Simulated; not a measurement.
# NiDy2O5, LDA: a self-consistent calculation at fixed positions

Program: an electronic-structure code (development build), plane waves with its own PAW datasets. The cell is a crystal's, with a point defect. It was generated, and needn't be a real material.

## Input

Lengths are in Å, energies in eV and positions fractional. Keys for the starting density, mixing and convergence are left out.

```yaml
crystal:
  lattice:
    - [-0.016402, 5.586892, -0.009183]
    - [3.682168, -0.010712, -0.020555]
    - [1.863806, 2.797112, -5.645668]
  atoms:
    - { symbol: Ni, position: [0.508136, 0.509443, 0.999799] }
    - { symbol: Dy, position: [0.702052, 0.200553, 0.59476] }
    - { symbol: Dy, position: [0.293838, 0.792388, 0.40988] }
    - { symbol: O, position: [0.111951, 0.351946, 0.292667] }
    - { symbol: O, position: [0.589677, 0.356208, 0.286234] }
    - { symbol: O, position: [0.893884, 0.649243, 0.698164] }
    - { symbol: O, position: [0.410343, 0.649682, 0.699754] }
    - { symbol: O, position: [0.497859, 0.003331, 0.000743] }
kpoints:
  mp_grid: { grid: [4, 5, 3], shift: [0.5, 0.5, 0.0] }
magnetization:
  spin_polarized: false
scf:
  occupations: { method: fermi_dirac }
  lower_state_search: "off"
hamiltonian:
  pseudopotentials: { kind: paw }
  xc: lda
basis:
  ecutwfc: 420
```

## Result

- Free energy: -29328.4901 eV per cell, -3666.0613 eV per atom (its zero depends on the PAW datasets)
- Energy extrapolated to zero smearing: -29327.8210 eV per cell
- Valence electrons: 88
- k-points at the start of the run: 30
- Spin: not polarised

Electrons near each atom are the smooth valence density's integral over a sphere (radii in Å: Ni 1.38, Dy 1.40, O 0.95). The spheres may overlap, only waves up to 11 Å⁻¹ are summed, and the values aren't ionic charges.

| Atom | Electrons |
|---|---|
| Ni 1 | 18.18 |
| Dy 2 | 18.03 |
| Dy 3 | 18.09 |
| O 4 | 5.53 |
| O 5 | 5.54 |
| O 6 | 5.56 |
| O 7 | 5.55 |
| O 8 | 5.67 |

Long-wave Fourier components of the smooth valence density, as its integral over the cell times exp(-iG·r), in electrons:

| h k l | d, Å | Re | Im |
|---|---|---|---|
| 0 0 1 | 5.630 | -12.7 | 0.17 |
| 1 0 1 | 5.011 | -31.6 | 1.01 |
| 1 0 0 | 4.998 | -31.3 | 0.45 |
| 0 1 1 | 3.511 | -13.1 | 0.46 |
| 0 1 0 | 3.488 | -13.2 | 1.07 |
| 1 0 2 | 3.120 | 3.25 | 0.57 |
| 1 0 -1 | 3.111 | 2.54 | 1.13 |
| 1 -1 0 | 3.083 | -15.5 | 0.21 |
| 1 1 1 | 3.066 | -15.5 | -1.93 |
| 0 0 2 | 2.815 | 12.6 | -1.34 |
| 2 0 1 | 2.793 | 24.3 | -1.25 |
| 1 -1 -1 | 2.712 | 27.9 | 0.18 |
| 1 1 2 | 2.705 | 27.7 | -1.49 |
| 1 -1 1 | 2.696 | 27.7 | -0.87 |

This state isn't known to be the ground state.
